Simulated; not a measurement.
# Li4Ga4S8, r2SCAN: a self-consistent calculation at fixed positions

Program: an electronic-structure code (development build), plane waves with its own PAW datasets. The cell is strained, with displaced atoms. It was generated, and needn't be a real material. It carries a charge of +1 e.

## Input

Lengths are in Å, energies in eV and positions fractional. Keys for the starting density, mixing and convergence are left out.

```yaml
crystal:
  lattice:
    - [6.487575, -0.06708, -0.011139]
    - [-0.081002, 7.767358, 0.098097]
    - [-0.010659, 0.077735, 6.104044]
  atoms:
    - { symbol: Li, position: [0.414929, 0.143853, 0.120787] }
    - { symbol: Li, position: [0.573949, 0.848851, 0.624101] }
    - { symbol: Li, position: [0.084571, 0.646316, 0.63948] }
    - { symbol: Li, position: [0.926577, 0.356941, 0.119877] }
    - { symbol: Ga, position: [0.074702, 0.129512, 0.623446] }
    - { symbol: Ga, position: [0.919027, 0.869329, 0.114363] }
    - { symbol: Ga, position: [0.427347, 0.630603, 0.118992] }
    - { symbol: Ga, position: [0.564431, 0.372572, 0.612235] }
    - { symbol: S, position: [0.096859, 0.629198, 0.002003] }
    - { symbol: S, position: [0.91105, 0.361111, 0.516172] }
    - { symbol: S, position: [0.401381, 0.14149, 0.503107] }
    - { symbol: S, position: [0.590787, 0.866691, 0.000733] }
    - { symbol: S, position: [0.061058, 0.116208, 0.993308] }
    - { symbol: S, position: [0.940388, 0.890402, 0.485852] }
    - { symbol: S, position: [0.437289, 0.617461, 0.493203] }
    - { symbol: S, position: [0.563559, 0.388193, 0.978611] }
kpoints:
  mp_grid: { grid: [3, 3, 3], shift: [0.0, 0.5, 0.5] }
magnetization:
  spin_polarized: false
scf:
  occupations: { method: fermi_dirac }
  lower_state_search: "off"
hamiltonian:
  pseudopotentials: { kind: paw }
  xc: r2scan
total_charge: 1
basis:
  ecutwfc: 500
```

## Result

- Free energy: -23250.2728 eV per cell, -1453.1420 eV per atom (its zero depends on the PAW datasets)
- Energy extrapolated to zero smearing: -23250.1587 eV per cell
- Valence electrons: 111
- k-points at the start of the run: 14
- Spin: not polarised

Electrons near each atom are the smooth valence density's integral over a sphere (radii in Å: Li 1.40, Ga 1.40, S 1.32). The spheres may overlap, only waves up to 11 Å⁻¹ are summed, and the values aren't ionic charges.

| Atom | Electrons |
|---|---|
| Li 1 | 2.97 |
| Li 2 | 3.03 |
| Li 3 | 3.02 |
| Li 4 | 2.94 |
| Ga 5 | 12.50 |
| Ga 6 | 12.35 |
| Ga 7 | 12.39 |
| Ga 8 | 12.48 |
| S 9 | 5.40 |
| S 10 | 5.39 |
| S 11 | 5.46 |
| S 12 | 5.45 |
| S 13 | 5.46 |
| S 14 | 5.43 |
| S 15 | 5.48 |
| S 16 | 5.42 |

Long-wave Fourier components of the smooth valence density, as the integral over the cell of the density times exp(-iG·r), in electrons:

| h k l | d, Å | Re | Im |
|---|---|---|---|
| 0 1 0 | 7.764 | -0.29 | -0.10 |
| 1 0 0 | 6.487 | -0.45 | -0.89 |
| 0 0 1 | 6.103 | 0.39 | 1.11 |
| 1 -1 0 | 5.029 | 25.8 | 1.34 |
| 1 1 0 | 4.928 | 23.7 | -0.02 |
| 0 1 1 | 4.858 | 17.7 | 19.7 |
| 0 1 -1 | 4.740 | -17.0 | 20.2 |
| 1 0 -1 | 4.452 | 0.10 | 0.39 |
| 1 0 1 | 4.438 | 1.37 | 1.27 |
| 1 -1 -1 | 3.917 | -7.78 | 8.76 |
| 0 2 0 | 3.882 | -4.47 | -0.14 |
| 1 1 1 | 3.860 | 6.26 | 8.50 |
| 1 -1 1 | 3.846 | 6.29 | 8.96 |
| 1 1 -1 | 3.808 | -7.92 | 7.80 |

This state isn't known to be the ground state.
